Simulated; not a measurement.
# Bi2O6Al2MgZnAg2, PBE: a self-consistent calculation at fixed positions

Program: an electronic-structure code (development build), plane waves with its own PAW datasets. The cell is a stack of two films. It was generated, and needn't be a real material.

## Input

Lengths are in Å, energies in eV and positions fractional. Keys for the starting density, mixing and convergence are left out.

```yaml
crystal:
  lattice:
    - [4.840692, 0.036488, -0.032853]
    - [2.452206, 4.154015, -0.070261]
    - [-0.062054, -0.116451, 9.770635]
  atoms:
    - { symbol: Bi, position: [0.29029, 0.214742, 0.385647] }
    - { symbol: Bi, position: [0.990753, 0.820887, 0.097806] }
    - { symbol: O, position: [0.01574, 0.243937, 0.063952] }
    - { symbol: O, position: [0.52795, 0.257504, 0.13012] }
    - { symbol: O, position: [0.902108, 0.053219, 0.359027] }
    - { symbol: O, position: [0.939864, 0.550299, 0.324755] }
    - { symbol: O, position: [0.409637, 0.545945, 0.346581] }
    - { symbol: O, position: [0.51903, 0.739264, 0.052651] }
    - { symbol: Al, position: [0.980886, 0.796247, 0.478554] }
    - { symbol: Al, position: [0.697811, 0.434847, 0.226513] }
    - { symbol: Mg, position: [0.325494, 0.848456, 0.880135] }
    - { symbol: Zn, position: [0.649063, 0.184682, 0.739995] }
    - { symbol: Ag, position: [0.276174, 0.915184, 0.658738] }
    - { symbol: Ag, position: [0.006813, 0.514582, 0.812825] }
kpoints:
  mp_grid: { grid: [4, 4, 2], shift: [0.5, 0.0, 0.5] }
magnetization:
  spin_polarized: false
scf:
  occupations: { method: fermi_dirac }
  lower_state_search: "off"
hamiltonian:
  pseudopotentials: { kind: paw }
  xc: pbe
basis:
  ecutwfc: 420
```

## Result

- Free energy: -49686.9093 eV per cell, -3549.0649 eV per atom (its zero depends on the PAW datasets)
- Energy extrapolated to zero smearing: -49686.8355 eV per cell
- Valence electrons: 132
- k-points at the start of the run: 16
- Spin: not polarised

Electrons near each atom are the smooth valence density's integral over a sphere (radii in Å: Bi 1.40, O 0.95, Al 1.40, Mg 1.40, Zn 1.40, Ag 1.40). The spheres may overlap, only waves up to 11 Å⁻¹ are summed, and the values aren't ionic charges.

| Atom | Electrons |
|---|---|
| Bi 1 | 13.64 |
| Bi 2 | 12.83 |
| O 3 | 5.58 |
| O 4 | 5.73 |
| O 5 | 5.86 |
| O 6 | 6.08 |
| O 7 | 5.90 |
| O 8 | 5.61 |
| Al 9 | 3.52 |
| Al 10 | 4.60 |
| Mg 11 | 9.75 |
| Zn 12 | 11.07 |
| Ag 13 | 18.22 |
| Ag 14 | 18.02 |

Long-wave Fourier components of the smooth valence density, as its integral over the cell times exp(-iG·r), in electrons:

| h k l | d, Å | Re | Im |
|---|---|---|---|
| 0 0 1 | 9.768 | 7.39 | 6.94 |
| 0 0 2 | 4.884 | -20.7 | 6.53 |
| 1 1 0 | 4.205 | -0.81 | -3.27 |
| 1 0 0 | 4.150 | 11.1 | -19.9 |
| 0 1 0 | 4.135 | 6.99 | 2.75 |
| 1 1 -1 | 3.896 | -12.4 | 3.29 |
| 0 1 -1 | 3.842 | 1.03 | 5.31 |
| 1 1 1 | 3.829 | 13.7 | -1.10 |
| 1 0 1 | 3.821 | 14.8 | 8.34 |
| 1 0 -1 | 3.818 | 0.14 | 9.88 |
| 0 1 1 | 3.774 | -13.7 | 16.8 |
| 0 0 3 | 3.256 | 13.6 | -35.2 |
| 1 1 -2 | 3.224 | 4.68 | 9.67 |
| 0 1 -2 | 3.195 | -0.34 | 26.9 |

This state isn't known to be the ground state.
